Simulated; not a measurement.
# Rh2P2Nd, PBE: a self-consistent calculation at fixed positions

Program: an electronic-structure code (development build), plane waves with its own PAW datasets. The cell is a known structure type with other elements put in, then strained and with its atoms displaced. It was generated, and needn't be a real material.

## Input

Lengths are in Å, energies in eV and positions fractional. Keys for the starting density, mixing and convergence are left out.

```yaml
crystal:
  lattice:
    - [0.035009, 4.014063, 0.022723]
    - [3.953141, 0.035009, 0.025455]
    - [1.96308, 1.996867, -4.832524]
  atoms:
    - { symbol: Rh, position: [0.759988, 0.247769, 0.504771] }
    - { symbol: Rh, position: [0.27174, 0.742505, 0.479989] }
    - { symbol: P, position: [0.398901, 0.356584, 0.241385] }
    - { symbol: P, position: [0.603871, 0.621007, 0.766171] }
    - { symbol: Nd, position: [0.00612, 0.020513, 0.983425] }
kpoints:
  mp_grid: { grid: [5, 5, 4], shift: [0.5, 0.0, 0.5] }
magnetization:
  spin_polarized: true
scf:
  occupations: { method: fermi_dirac }
hamiltonian:
  pseudopotentials: { kind: paw }
  xc: pbe
basis:
  ecutwfc: 420
```

## Result

- Free energy: -21653.2366 eV per cell, -4330.6473 eV per atom (its zero depends on the PAW datasets)
- Energy extrapolated to zero smearing: -21653.1511 eV per cell
- Valence electrons: 58
- k-points at the start of the run: 50
- Spin: collinear
- Total spin moment of the cell: about 3.3 μB

Electrons near each atom are the smooth valence density's integral over a sphere (radii in Å: Rh 1.40, P 1.39, Nd 1.40). The spheres may overlap, only waves up to 11 Å⁻¹ are summed, and the values aren't ionic charges. The spin moments are the program's own, from other spheres that don't overlap.

| Atom | Electrons | Spin moment, μB |
|---|---|---|
| Rh 1 | 16.70 | 0.00 |
| Rh 2 | 16.73 | 0.00 |
| P 3 | 5.29 | 0.00 |
| P 4 | 5.16 | -0.01 |
| Nd 5 | 11.70 | 3.11 |

Long-wave Fourier components of the smooth valence density, as its integral over the cell times exp(-iG·r), in electrons:

| h k l | d, Å | Re | Im |
|---|---|---|---|
| 0 0 1 | 4.856 | -17.4 | -0.30 |
| 1 0 0 | 3.724 | 3.29 | -0.18 |
| 1 0 1 | 3.695 | 3.88 | 0.70 |
| 0 1 0 | 3.677 | 4.37 | -1.32 |
| 0 1 1 | 3.645 | 6.57 | -0.22 |
| 1 1 1 | 2.841 | -11.3 | 0.17 |
| 1 -1 0 | 2.792 | -11.2 | 2.94 |
| 1 0 -1 | 2.534 | 8.35 | -1.02 |
| 0 1 -1 | 2.520 | 5.31 | -1.01 |
| 1 0 2 | 2.506 | 8.62 | 0.75 |
| 0 1 2 | 2.489 | 3.05 | 0.03 |
| 1 1 0 | 2.471 | 22.7 | -2.04 |
| 1 1 2 | 2.434 | 22.1 | 0.66 |
| 0 0 2 | 2.428 | 19.7 | 2.74 |

This state isn't known to be the ground state. An open f shell has many self-consistent states, and a run often ends in a higher one.
